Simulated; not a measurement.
# Ge3Pr3Ag3, r2SCAN: a self-consistent calculation at fixed positions

Program: an electronic-structure code (development build), plane waves with its own PAW datasets. The cell is a known structure type with other elements put in, at an estimated volume. It was generated, and needn't be a real material.

## Input

Lengths are in Å, energies in eV and positions fractional. Keys for the starting density, mixing and convergence are left out.

```yaml
crystal:
  lattice:
    - [7.229778, 0.0, 0.0]
    - [-3.614889, 6.261174, 0.0]
    - [0.0, 0.0, 4.242794]
  atoms:
    - { symbol: Ge, position: [0.0, 0.0, 0.0] }
    - { symbol: Pr, position: [0.58159, 0.0, 0.0] }
    - { symbol: Pr, position: [0.41841, 0.41841, 0.0] }
    - { symbol: Pr, position: [0.0, 0.58159, 0.0] }
    - { symbol: Ge, position: [0.3333, 0.6667, 0.5] }
    - { symbol: Ge, position: [0.6667, 0.3333, 0.5] }
    - { symbol: Ag, position: [0.25011, 0.0, 0.5] }
    - { symbol: Ag, position: [0.74989, 0.74989, 0.5] }
    - { symbol: Ag, position: [0.0, 0.25011, 0.5] }
kpoints:
  mp_grid: { grid: [3, 3, 4], shift: [0.0, 0.0, 0.0] }
magnetization:
  spin_polarized: false
scf:
  occupations: { method: tetrahedron }
hamiltonian:
  pseudopotentials: { kind: paw }
  xc: r2scan
basis:
  ecutwfc: 500
```

## Result

- Free energy: -56567.5103 eV per cell, -6285.2789 eV per atom (its zero depends on the PAW datasets)
- Valence electrons: 138
- k-points at the start of the run: 19 (the crystal's symmetry wasn't imposed)
- Spin: not polarised

Electrons near each atom are the smooth valence density's integral over a sphere (radii in Å: Ge 1.40, Pr 1.40, Ag 1.40). The spheres may overlap, only waves up to 11 Å⁻¹ are summed, and the values aren't ionic charges.

| Atom | Electrons |
|---|---|
| Ge 1 | 13.07 |
| Pr 2 | 10.43 |
| Pr 3 | 10.43 |
| Pr 4 | 10.43 |
| Ge 5 | 13.22 |
| Ge 6 | 13.22 |
| Ag 7 | 18.11 |
| Ag 8 | 18.11 |
| Ag 9 | 18.11 |

Long-wave Fourier components of the smooth valence density, as its integral over the cell times exp(-iG·r), in electrons:

| h k l | d, Å | Re | Im |
|---|---|---|---|
| 0 1 0 | 6.261 | 9.37 | 0.00 |
| 1 0 0 | 6.261 | 9.37 | 0.00 |
| 1 -1 0 | 6.261 | 9.36 | 0.00 |
| 0 0 1 | 4.243 | -32.9 | 0.00 |
| 1 1 0 | 3.615 | 9.48 | -15.5 |
| 1 -2 0 | 3.615 | 9.48 | -15.6 |
| 2 -1 0 | 3.615 | 9.48 | 15.6 |
| 0 1 1 | 3.512 | 2.17 | 0.00 |
| 0 1 -1 | 3.512 | 2.16 | 0.01 |
| 1 0 1 | 3.512 | 2.16 | 0.01 |
| 1 0 -1 | 3.512 | 2.17 | 0.00 |
| 1 -1 1 | 3.512 | 2.18 | 0.00 |
| 1 -1 -1 | 3.512 | 2.19 | 0.00 |
| 0 2 0 | 3.131 | -1.14 | -0.02 |

This state isn't known to be the ground state.
